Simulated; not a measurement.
# S6Ga2In2, HSE06: a self-consistent calculation at fixed positions

Program: an electronic-structure code (development build), plane waves with its own PAW datasets. The cell is a known structure type with other elements put in, at an estimated volume. It was generated, and needn't be a real material.

## Input

Lengths are in Å, energies in eV and positions fractional. Keys for the starting density, mixing and convergence are left out.

```yaml
crystal:
  lattice:
    - [1.944871, 3.36861, 0.0]
    - [-1.944871, 3.36861, 0.0]
    - [0.0, 0.0, 14.147614]
  atoms:
    - { symbol: S, position: [0.3333, 0.3334, 0.0861] }
    - { symbol: S, position: [0.6666, 0.6667, 0.5861] }
    - { symbol: S, position: [0.3333, 0.3334, 0.4139] }
    - { symbol: S, position: [0.6667, 0.6667, 0.9139] }
    - { symbol: S, position: [0.0, 0.0, 0.25] }
    - { symbol: S, position: [0.0, 0.0, 0.75] }
    - { symbol: Ga, position: [0.3333, 0.3334, 0.25] }
    - { symbol: Ga, position: [0.6666, 0.6667, 0.75] }
    - { symbol: In, position: [0.0, 0.0, 0.0] }
    - { symbol: In, position: [0.0, 0.0, 0.5] }
kpoints:
  mp_grid: { grid: [3, 3, 1], shift: [0, 0, 0] }
magnetization:
  spin_polarized: false
scf:
  occupations: { method: fermi_dirac }
hamiltonian:
  pseudopotentials: { kind: paw }
  xc: hse06
basis:
  ecutwfc: 420
```

## Result

The hybrid ran on the mesh above. Its free energy and density were then corrected to a 5×5×2 mesh, by adding the change that a PBE run showed between the two meshes.

- Free energy: -24190.0281 eV per cell, -2419.0028 eV per atom (its zero depends on the PAW datasets)
- Valence electrons: 88
- k-points at the start of the run: 5
- Spin: not polarised

Electrons near each atom are the smooth valence density's integral over a sphere (radii in Å: S 1.32, Ga 1.40, In 1.40). The spheres may overlap, only waves up to 11 Å⁻¹ are summed, and the values aren't ionic charges.

| Atom | Electrons |
|---|---|
| S 1 | 5.52 |
| S 2 | 5.53 |
| S 3 | 5.53 |
| S 4 | 5.52 |
| S 5 | 5.61 |
| S 6 | 5.61 |
| Ga 7 | 12.51 |
| Ga 8 | 12.51 |
| In 9 | 11.51 |
| In 10 | 11.50 |

Long-wave Fourier components of the smooth valence density, as the integral over the cell of the density times exp(-iG·r), in electrons:

| h k l | d, Å | Re | Im |
|---|---|---|---|
| 0 0 2 | 7.074 | -1.42 | 0.00 |
| 0 0 4 | 3.537 | 35.5 | 0.00 |
| 0 1 0 | 3.369 | 7.06 | 0.00 |
| 1 0 0 | 3.369 | 7.07 | 0.00 |
| 1 1 0 | 3.369 | 7.07 | 0.00 |
| 0 1 1 | 3.277 | -21.9 | 0.01 |
| 0 1 -1 | 3.277 | 21.9 | -0.01 |
| 1 0 1 | 3.277 | -21.9 | -0.01 |
| 1 0 -1 | 3.277 | 21.9 | 0.01 |
| 1 1 1 | 3.277 | 21.9 | 0.00 |
| 1 1 -1 | 3.277 | -21.9 | 0.00 |
| 0 1 2 | 3.041 | 16.1 | 0.00 |
| 0 1 -2 | 3.041 | 16.1 | 0.00 |
| 1 0 2 | 3.041 | 16.1 | 0.00 |

This state isn't known to be the ground state.
